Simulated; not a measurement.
# O2Br2H8, a composed functional: a self-consistent calculation at fixed positions

Program: an electronic-structure code (development build), plane waves with its own PAW datasets. The cell is a known structure type with other elements put in, then strained and with its atoms displaced. It was generated, and needn't be a real material.

## Input

Lengths are in Å, energies in eV and positions fractional. Keys for the starting density, mixing and convergence are left out.

```yaml
crystal:
  lattice:
    - [6.081892, 0.0288, 0.055115]
    - [0.0288, 5.865933, -0.016736]
    - [0.039127, -0.011881, 4.11878]
  atoms:
    - { symbol: O, position: [0.995998, 0.99991, 0.004413] }
    - { symbol: O, position: [0.508676, 0.513882, 0.989934] }
    - { symbol: Br, position: [0.001896, 0.502424, 0.479885] }
    - { symbol: Br, position: [0.504048, 0.001738, 0.524441] }
    - { symbol: H, position: [0.997973, 0.134283, 0.178432] }
    - { symbol: H, position: [0.352871, 0.479218, 0.152251] }
    - { symbol: H, position: [0.008019, 0.845264, 0.168497] }
    - { symbol: H, position: [0.666038, 0.510739, 0.149943] }
    - { symbol: H, position: [0.497296, 0.348842, 0.862186] }
    - { symbol: H, position: [0.848073, 0.00101, 0.864722] }
    - { symbol: H, position: [0.502656, 0.644979, 0.844013] }
    - { symbol: H, position: [0.14117, 0.003724, 0.849619] }
kpoints:
  mp_grid: { grid: [3, 3, 5], shift: [0.5, 0.5, 0.0] }
magnetization:
  spin_polarized: false
scf:
  occupations: { method: fermi_dirac, width: 0.0223 }
  lower_state_search: "off"
hamiltonian:
  pseudopotentials: { kind: paw }
  xc: { exchange: r2scan, correlation: pbe }
basis:
  ecutwfc: 500
```

## Result

- Free energy: -6842.4406 eV per cell, -570.2034 eV per atom (its zero depends on the PAW datasets)
- Energy extrapolated to zero smearing: -6842.4366 eV per cell
- Valence electrons: 34
- k-points at the start of the run: 23
- Spin: not polarised

Electrons near each atom are the smooth valence density's integral over a sphere (radii in Å: O 0.95, Br 1.40, H 0.66). The spheres may overlap, only waves up to 11 Å⁻¹ are summed, and the values aren't ionic charges.

| Atom | Electrons |
|---|---|
| O 1 | 6.03 |
| O 2 | 6.02 |
| Br 3 | 6.02 |
| Br 4 | 6.06 |
| H 5 | 0.80 |
| H 6 | 0.65 |
| H 7 | 0.68 |
| H 8 | 0.65 |
| H 9 | 0.73 |
| H 10 | 0.77 |
| H 11 | 0.98 |
| H 12 | 0.77 |

Long-wave Fourier components of the smooth valence density, as its integral over the cell times exp(-iG·r), in electrons:

| h k l | d, Å | Re | Im |
|---|---|---|---|
| 1 0 0 | 6.081 | 0.06 | 0.55 |
| 0 1 0 | 5.866 | -0.03 | 0.46 |
| 1 1 0 | 4.242 | 3.80 | -0.21 |
| 1 -1 0 | 4.201 | 4.15 | 0.19 |
| 0 0 1 | 4.118 | 3.95 | 0.05 |
| 1 0 1 | 3.440 | -0.13 | -1.90 |
| 1 0 -1 | 3.381 | -0.08 | 2.60 |
| 0 1 -1 | 3.380 | -0.12 | -0.93 |
| 0 1 1 | 3.361 | -0.10 | 1.61 |
| 2 0 0 | 3.040 | 15.9 | -0.48 |
| 1 1 1 | 2.968 | 15.4 | -0.54 |
| 1 -1 1 | 2.966 | 15.3 | 0.10 |
| 1 1 -1 | 2.942 | 15.0 | -0.59 |
| 0 2 0 | 2.933 | 15.5 | -0.86 |

This state isn't known to be the ground state.
